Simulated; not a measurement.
# AuLuSn, a composed functional: a self-consistent calculation at fixed positions

Program: an electronic-structure code (development build), plane waves with its own PAW datasets. The cell is a known structure type with other elements put in, then strained and with its atoms displaced. It was generated, and needn't be a real material.

## Input

Lengths are in Å, energies in eV and positions fractional. Keys for the starting density, mixing and convergence are left out.

```yaml
crystal:
  lattice:
    - [-0.046494, 3.334497, 3.474486]
    - [3.224765, 0.042263, 3.385729]
    - [3.141216, 3.16219, 0.125812]
  atoms:
    - { symbol: Au, position: [0.251889, 0.256501, 0.244084] }
    - { symbol: Lu, position: [0.501248, 0.499278, 0.495648] }
    - { symbol: Sn, position: [0.004438, 0.004633, 0.988817] }
kpoints:
  mp_grid: { grid: [5, 5, 5], shift: [0.5, 0.5, 0.0] }
magnetization:
  spin_polarized: false
scf:
  occupations: { method: fermi_dirac, width: 0.069 }
  lower_state_search: "off"
hamiltonian:
  pseudopotentials: { kind: paw }
  xc:
    exchange: { pbe: { weight: 1.0, kappa: 1.221, mu: 0.1909 } }
    correlation: pbesol
basis:
  ecutwfc: 420
```

## Result

- Free energy: -33856.2216 eV per cell, -11285.4072 eV per atom (its zero depends on the PAW datasets)
- Energy extrapolated to zero smearing: -33856.2198 eV per cell
- Valence electrons: 58
- k-points at the start of the run: 63
- Spin: not polarised

Electrons near each atom are the smooth valence density's integral over a sphere (radii in Å: Au 1.40, Lu 1.40, Sn 1.40). The spheres may overlap, only waves up to 11 Å⁻¹ are summed, and the values aren't ionic charges.

| Atom | Electrons |
|---|---|
| Au 1 | 18.13 |
| Lu 2 | 22.96 |
| Sn 3 | 12.40 |

Long-wave Fourier components of the smooth valence density, as the integral over the cell of the density times exp(-iG·r), in electrons:

| h k l | d, Å | Re | Im |
|---|---|---|---|
| 1 0 0 | 3.887 | -9.79 | -14.3 |
| 1 1 1 | 3.809 | -9.35 | 13.6 |
| 0 1 0 | 3.753 | -10.1 | -14.2 |
| 0 0 1 | 3.622 | -8.98 | -13.4 |
| 1 1 0 | 3.362 | 14.4 | 0.12 |
| 1 0 1 | 3.220 | 14.1 | 0.40 |
| 0 1 1 | 3.204 | 14.0 | 0.94 |
| 2 1 1 | 2.405 | 30.5 | -0.11 |
| 1 2 1 | 2.335 | 29.6 | -0.18 |
| 1 -1 0 | 2.319 | 29.4 | 0.07 |
| 1 0 -1 | 2.304 | 29.1 | -1.55 |
| 0 1 -1 | 2.253 | 28.4 | -1.58 |
| 1 1 2 | 2.226 | 28.0 | 1.40 |
| 2 1 0 | 2.048 | -7.07 | 6.85 |

This state isn't known to be the ground state.
